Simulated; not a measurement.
# NaCrSe2Cd6Nb2, a composed functional: a self-consistent calculation at fixed positions

Program: an electronic-structure code (development build), plane waves with its own PAW datasets. The cell is a stack of two films. It was generated, and needn't be a real material.

## Input

Lengths are in Å, energies in eV and positions fractional. Keys for the starting density, mixing and convergence are left out.

```yaml
crystal:
  lattice:
    - [5.82317, -0.011335, -0.032196]
    - [0.007938, -4.010039, -0.001981]
    - [-0.061597, 0.005412, 10.900659]
  atoms:
    - { symbol: Na, position: [0.945673, 0.476134, 0.083332] }
    - { symbol: Cr, position: [0.45874, 0.968279, 0.076153] }
    - { symbol: Se, position: [0.304209, 0.449652, 0.235859] }
    - { symbol: Se, position: [0.728166, 0.967153, 0.256597] }
    - { symbol: Cd, position: [0.311322, 0.327965, 0.597043] }
    - { symbol: Cd, position: [0.315527, 0.352325, 0.905027] }
    - { symbol: Cd, position: [0.811431, 0.329663, 0.449367] }
    - { symbol: Cd, position: [0.80446, 0.324219, 0.747652] }
    - { symbol: Cd, position: [0.801542, 0.840694, 0.600415] }
    - { symbol: Cd, position: [0.806864, 0.852999, 0.909991] }
    - { symbol: Nb, position: [0.31399, 0.841007, 0.450229] }
    - { symbol: Nb, position: [0.311357, 0.838306, 0.7568] }
kpoints:
  mp_grid: { grid: [3, 5, 2], shift: [0.0, 0.5, 0.5] }
magnetization:
  spin_polarized: false
scf:
  occupations: { method: fermi_dirac, width: 0.0708 }
  lower_state_search: "off"
hamiltonian:
  pseudopotentials: { kind: paw }
  xc: { exchange: rpw86, correlation: pbe }
basis:
  ecutwfc: 420
```

## Result

- Free energy: -74887.2094 eV per cell, -6240.6008 eV per atom (its zero depends on the PAW datasets)
- Energy extrapolated to zero smearing: -74887.1016 eV per cell
- Valence electrons: 201
- k-points at the start of the run: 15
- Spin: not polarised

Electrons near each atom are the smooth valence density's integral over a sphere (radii in Å: Na 1.40, Cr 1.40, Se 1.40, Cd 1.40, Nb 1.40). The spheres may overlap, only waves up to 11 Å⁻¹ are summed, and the values aren't ionic charges.

| Atom | Electrons |
|---|---|
| Na 1 | 8.45 |
| Cr 2 | 13.04 |
| Se 3 | 14.93 |
| Se 4 | 14.98 |
| Cd 5 | 19.23 |
| Cd 6 | 19.07 |
| Cd 7 | 18.85 |
| Cd 8 | 18.97 |
| Cd 9 | 19.03 |
| Cd 10 | 18.87 |
| Nb 11 | 11.13 |
| Nb 12 | 11.31 |

Long-wave Fourier components of the smooth valence density, as its integral over the cell times exp(-iG·r), in electrons:

| h k l | d, Å | Re | Im |
|---|---|---|---|
| 0 0 1 | 10.900 | -8.66 | 23.9 |
| 1 0 0 | 5.823 | -8.59 | 14.3 |
| 0 0 2 | 5.450 | 3.01 | -2.45 |
| 1 0 -1 | 5.160 | -2.36 | -16.6 |
| 1 0 1 | 5.112 | -10.7 | -0.51 |
| 0 1 0 | 4.010 | -0.37 | -14.0 |
| 1 0 -2 | 4.001 | 8.29 | -6.45 |
| 1 0 2 | 3.957 | -2.92 | 1.98 |
| 0 1 -1 | 3.765 | -0.11 | 10.5 |
| 0 1 1 | 3.762 | 8.11 | 5.38 |
| 0 0 3 | 3.633 | -10.8 | 23.2 |
| 1 1 0 | 3.309 | -24.0 | 27.9 |
| 1 -1 0 | 3.297 | 3.85 | 25.2 |
| 0 1 -2 | 3.231 | -0.14 | 4.80 |

This state isn't known to be the ground state.
